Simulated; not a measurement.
# N2Eu2H8, r2SCAN: a self-consistent calculation at fixed positions

Program: an electronic-structure code (development build), plane waves with its own PAW datasets. The cell is a known structure type with other elements put in, at an estimated volume. It was generated, and needn't be a real material.

## Input

Lengths are in Å, energies in eV and positions fractional. Keys for the starting density, mixing and convergence are left out.

```yaml
crystal:
  lattice:
    - [8.19826816, 0.0, 0.0]
    - [0.0, 4.09913408, 0.0]
    - [0.0, 0.0, 4.09913408]
  atoms:
    - { symbol: "N", position: [0.0, 0.0, 0.0] }
    - { symbol: "N", position: [0.5, 0.0, 0.0] }
    - { symbol: Eu, position: [0.25, 0.5, 0.5] }
    - { symbol: Eu, position: [0.75, 0.5, 0.5] }
    - { symbol: H, position: [0.074, 0.148, 0.148] }
    - { symbol: H, position: [0.574, 0.148, 0.148] }
    - { symbol: H, position: [0.074, 0.852, 0.852] }
    - { symbol: H, position: [0.574, 0.852, 0.852] }
    - { symbol: H, position: [0.426, 0.852, 0.148] }
    - { symbol: H, position: [0.926, 0.852, 0.148] }
    - { symbol: H, position: [0.426, 0.148, 0.852] }
    - { symbol: H, position: [0.926, 0.148, 0.852] }
kpoints:
  mp_grid: { grid: [3, 5, 5], shift: [0.0, 0.0, 0.0] }
magnetization:
  spin_polarized: true
scf:
  occupations: { method: gaussian, width: 0.0235 }
hamiltonian:
  pseudopotentials: { kind: paw }
  xc: r2scan
basis:
  ecutwfc: 500
```

## Result

- Free energy: -18453.5635 eV per cell, -1537.7970 eV per atom (its zero depends on the PAW datasets)
- Energy extrapolated to zero smearing: -18453.5629 eV per cell
- Valence electrons: 52
- k-points at the start of the run: 12
- Spin: collinear
- Total spin moment of the cell: about 17.4 μB

Electrons near each atom are the smooth valence density's integral over a sphere (radii in Å: N 1.02, Eu 1.40, H 0.66). The spheres may overlap, only waves up to 11 Å⁻¹ are summed, and the values aren't ionic charges. The spin moments are the program's own, from other spheres that don't overlap.

| Atom | Electrons | Spin moment, μB |
|---|---|---|
| N 1 | 5.57 | 0.05 |
| N 2 | 5.57 | 0.05 |
| Eu 3 | 14.93 | 6.92 |
| Eu 4 | 14.93 | 6.92 |
| H 5 | 0.90 | 0.01 |
| H 6 | 0.90 | 0.01 |
| H 7 | 0.90 | 0.01 |
| H 8 | 0.90 | 0.01 |
| H 9 | 0.90 | 0.01 |
| H 10 | 0.90 | 0.01 |
| H 11 | 0.90 | 0.01 |
| H 12 | 0.90 | 0.01 |

Long-wave Fourier components of the smooth valence density, as its integral over the cell times exp(-iG·r), in electrons:

| h k l | d, Å | Re | Im |
|---|---|---|---|
| 0 0 1 | 4.099 | -13.1 | 0.00 |
| 0 1 0 | 4.099 | -13.1 | 0.00 |
| 2 0 0 | 4.099 | -13.1 | 0.00 |
| 0 1 1 | 2.898 | 27.0 | 0.00 |
| 0 1 -1 | 2.898 | 27.0 | 0.00 |
| 2 0 1 | 2.898 | 27.0 | 0.00 |
| 2 0 -1 | 2.898 | 27.0 | 0.00 |
| 2 1 0 | 2.898 | 27.0 | 0.00 |
| 2 -1 0 | 2.898 | 27.0 | 0.00 |
| 2 1 1 | 2.367 | -8.91 | 1.89 |
| 2 1 -1 | 2.367 | -8.91 | -1.89 |
| 2 -1 1 | 2.367 | -8.91 | -1.89 |
| 2 -1 -1 | 2.367 | -8.91 | 1.89 |
| 0 0 2 | 2.050 | 16.6 | 0.00 |

This state isn't known to be the ground state.
